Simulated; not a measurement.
# Cu2CdPbS4, PBE with spin-orbit coupling: a self-consistent calculation at fixed positions

Program: an electronic-structure code (development build), plane waves with its own PAW datasets. The cell is a known structure type with other elements put in, then strained and with its atoms displaced. It was generated, and needn't be a real material.

## Input

Lengths are in Å, energies in eV and positions fractional. Keys for the starting density, mixing and convergence are left out.

```yaml
crystal:
  lattice:
    - [-0.062981, 5.554582, 0.082816]
    - [5.683952, -0.062981, 0.049681]
    - [2.76089, 2.663128, -5.615791]
  atoms:
    - { symbol: Cu, position: [0.999683, 0.990103, 0.984827], spin: 1, spin_axis: [0.40596, 0.39159, -0.82575] }
    - { symbol: Cu, position: [0.731604, 0.276327, 0.501861], spin: 1, spin_axis: [0.40596, 0.39159, -0.82575] }
    - { symbol: Cd, position: [0.26202, 0.708162, 0.54656] }
    - { symbol: Pb, position: [0.523471, 0.488466, 0.995204] }
    - { symbol: S, position: [0.383978, 0.897528, 0.725281] }
    - { symbol: S, position: [0.146647, 0.173642, 0.23582] }
    - { symbol: S, position: [0.904361, 0.339464, 0.72783] }
    - { symbol: S, position: [0.658235, 0.624048, 0.276447] }
kpoints:
  mp_grid: { grid: [4, 4, 3], shift: [0.0, 0.5, 0.0] }
magnetization:
  noncollinear: true
  spin_orbit: true
scf:
  occupations: { method: fermi_dirac }
hamiltonian:
  pseudopotentials: { kind: paw_fr }
  xc: pbe
basis:
  ecutwfc: 420
```

## Result

- Free energy: -37062.4534 eV per cell, -4632.8067 eV per atom (its zero depends on the PAW datasets)
- Energy extrapolated to zero smearing: -37062.4253 eV per cell
- Valence electrons: 96
- k-points at the start of the run: 48
- Spin: spinor wavefunctions, with every site's spin moment under 0.01 μB

Electrons near each atom are the smooth valence density's integral over a sphere (radii in Å: Cu 1.40, Cd 1.40, Pb 1.40, S 1.32). The spheres may overlap, only waves up to 11 Å⁻¹ are summed, and the values aren't ionic charges.

| Atom | Electrons |
|---|---|
| Cu 1 | 18.44 |
| Cu 2 | 18.77 |
| Cd 3 | 19.04 |
| Pb 4 | 12.15 |
| S 5 | 5.51 |
| S 6 | 5.37 |
| S 7 | 5.44 |
| S 8 | 5.45 |

Long-wave Fourier components of the smooth valence density, as its integral over the cell times exp(-iG·r), in electrons:

| h k l | d, Å | Re | Im |
|---|---|---|---|
| 0 0 1 | 5.679 | -7.31 | 7.19 |
| 0 1 0 | 5.119 | -0.88 | -2.09 |
| 1 0 0 | 5.047 | 3.81 | 1.31 |
| 0 1 1 | 5.046 | 9.37 | 2.91 |
| 1 0 1 | 4.930 | 15.4 | 0.99 |
| 1 -1 0 | 4.017 | -4.77 | -1.30 |
| 1 1 1 | 3.926 | -5.91 | 7.93 |
| 1 -1 -1 | 3.293 | 53.2 | 11.1 |
| 1 1 0 | 3.281 | 49.7 | -9.52 |
| 1 -1 1 | 3.266 | 48.6 | -16.8 |
| 1 1 2 | 3.180 | 51.0 | 8.05 |
| 0 1 -1 | 3.177 | 16.9 | 0.12 |
| 1 0 -1 | 3.172 | 6.15 | -1.75 |
| 0 1 2 | 3.125 | 6.96 | 1.28 |

This state isn't known to be the ground state.
